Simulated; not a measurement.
# Sb2Ag2K4, revPBE: a self-consistent calculation at fixed positions

Program: an electronic-structure code (development build), plane waves with its own PAW datasets. The cell is a known structure type with other elements put in, then strained and with its atoms displaced. It was generated, and needn't be a real material.

## Input

Lengths are in Å, energies in eV and positions fractional. Keys for the starting density, mixing and convergence are left out.

```yaml
crystal:
  lattice:
    - [5.028903, 3.924877, -0.065897]
    - [5.051838, -3.954128, 0.049197]
    - [0.010149, 0.089215, -6.160751]
  atoms:
    - { symbol: Sb, position: [0.242223, 0.748555, 0.761558] }
    - { symbol: Sb, position: [0.755766, 0.248126, 0.255256] }
    - { symbol: Ag, position: [0.496235, 0.490202, 0.973187] }
    - { symbol: Ag, position: [0.506973, 0.494598, 0.505941] }
    - { symbol: K, position: [0.691389, 0.974354, 0.735731] }
    - { symbol: K, position: [0.308407, 0.039446, 0.250358] }
    - { symbol: K, position: [0.976993, 0.686988, 0.235097] }
    - { symbol: K, position: [0.02714, 0.315664, 0.751922] }
kpoints:
  mp_grid: { grid: [3, 3, 3], shift: [0.5, 0.5, 0.5] }
magnetization:
  spin_polarized: false
scf:
  occupations: { method: fermi_dirac }
  lower_state_search: "off"
hamiltonian:
  pseudopotentials: { kind: paw }
  xc: revpbe
basis:
  ecutwfc: 420
```

## Result

- Free energy: -34339.4276 eV per cell, -4292.4285 eV per atom (its zero depends on the PAW datasets)
- Energy extrapolated to zero smearing: -34339.4276 eV per cell
- Valence electrons: 104
- k-points at the start of the run: 14
- Spin: not polarised

Electrons near each atom are the smooth valence density's integral over a sphere (radii in Å: Sb 1.40, Ag 1.40, K 1.40). The spheres may overlap, only waves up to 11 Å⁻¹ are summed, and the values aren't ionic charges.

| Atom | Electrons |
|---|---|
| Sb 1 | 13.38 |
| Sb 2 | 13.33 |
| Ag 3 | 18.22 |
| Ag 4 | 18.26 |
| K 5 | 7.86 |
| K 6 | 7.86 |
| K 7 | 7.87 |
| K 8 | 7.87 |

Long-wave Fourier components of the smooth valence density, as the integral over the cell of the density times exp(-iG·r), in electrons:

| h k l | d, Å | Re | Im |
|---|---|---|---|
| 0 1 0 | 6.224 | -25.4 | -2.23 |
| 1 0 0 | 6.189 | -23.6 | 0.17 |
| 0 0 1 | 6.159 | 0.40 | 3.47 |
| 1 1 0 | 5.040 | 42.2 | 2.13 |
| 0 1 -1 | 4.424 | 13.0 | 4.67 |
| 1 0 1 | 4.421 | 14.2 | -5.79 |
| 0 1 1 | 4.333 | -14.1 | -2.23 |
| 1 0 -1 | 4.312 | -11.8 | 0.31 |
| 1 -1 0 | 3.938 | 2.66 | -1.71 |
| 1 1 1 | 3.907 | -0.89 | 4.60 |
| 1 1 -1 | 3.894 | 1.16 | -1.79 |
| 1 -1 1 | 3.363 | -21.1 | 1.98 |
| 1 -1 -1 | 3.275 | 19.6 | -2.71 |
| 0 2 0 | 3.112 | 9.86 | 1.39 |

This state isn't known to be the ground state.
